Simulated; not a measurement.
# O6Bi2Cu2, r2SCAN: a self-consistent calculation at fixed positions

Program: an electronic-structure code (development build), plane waves with its own PAW datasets. The cell is a known structure type with other elements put in, then strained and with its atoms displaced. It was generated, and needn't be a real material.

## Input

Lengths are in Å, energies in eV and positions fractional. Keys for the starting density, mixing and convergence are left out.

```yaml
crystal:
  lattice:
    - [5.431314, -0.106937, 0.01177]
    - [-2.808267, 4.719283, -0.092047]
    - [0.07295, -3.205299, 5.39304]
  atoms:
    - { symbol: O, position: [0.553721, 0.467306, 0.790859] }
    - { symbol: O, position: [0.315723, 0.85252, 0.812333] }
    - { symbol: O, position: [0.924225, 0.259992, 0.784426] }
    - { symbol: O, position: [0.496082, 0.543972, 0.219105] }
    - { symbol: O, position: [0.71581, 0.170024, 0.253155] }
    - { symbol: O, position: [0.076418, 0.759875, 0.213148] }
    - { symbol: Bi, position: [0.360613, 0.703222, 0.034739] }
    - { symbol: Bi, position: [0.713068, 0.347901, 0.984496] }
    - { symbol: Cu, position: [0.10541, 0.245752, 0.370543] }
    - { symbol: Cu, position: [0.881207, 0.713649, 0.608056] }
kpoints:
  mp_grid: { grid: [4, 5, 4], shift: [0.5, 0.0, 0.0] }
magnetization:
  spin_polarized: false
scf:
  occupations: { method: gaussian, width: 0.0317 }
  lower_state_search: "off"
hamiltonian:
  pseudopotentials: { kind: paw }
  xc: r2scan
basis:
  ecutwfc: 500
```

## Result

- Free energy: -41482.9245 eV per cell, -4148.2925 eV per atom (its zero depends on the PAW datasets)
- Energy extrapolated to zero smearing: -41482.9239 eV per cell
- Valence electrons: 104
- k-points at the start of the run: 40
- Spin: not polarised

Electrons near each atom are the smooth valence density's integral over a sphere (radii in Å: O 0.95, Bi 1.40, Cu 1.40). The spheres may overlap, only waves up to 11 Å⁻¹ are summed, and the values aren't ionic charges.

| Atom | Electrons |
|---|---|
| O 1 | 5.72 |
| O 2 | 5.75 |
| O 3 | 5.92 |
| O 4 | 5.68 |
| O 5 | 5.75 |
| O 6 | 5.90 |
| Bi 7 | 13.55 |
| Bi 8 | 14.01 |
| Cu 9 | 18.14 |
| Cu 10 | 17.98 |

Long-wave Fourier components of the smooth valence density, as its integral over the cell times exp(-iG·r), in electrons:

| h k l | d, Å | Re | Im |
|---|---|---|---|
| 0 0 1 | 5.333 | 4.60 | -3.53 |
| 1 -1 0 | 4.548 | 0.32 | -1.87 |
| 0 1 -1 | 4.519 | 7.26 | 4.82 |
| 1 0 0 | 4.414 | 11.8 | 5.17 |
| 1 -1 1 | 4.138 | -7.93 | -0.69 |
| 1 0 -1 | 4.022 | -13.7 | -0.02 |
| 0 1 0 | 3.965 | -16.2 | 0.91 |
| 0 1 -2 | 3.091 | -39.2 | 0.53 |
| 1 -1 -1 | 3.034 | -38.3 | 4.28 |
| 1 0 1 | 2.999 | -35.8 | -2.37 |
| 1 -2 1 | 2.744 | 29.9 | -1.43 |
| 2 -1 0 | 2.714 | 26.9 | -3.78 |
| 1 -1 2 | 2.684 | -23.6 | -2.74 |
| 0 0 2 | 2.667 | -6.79 | 2.11 |

This state isn't known to be the ground state.
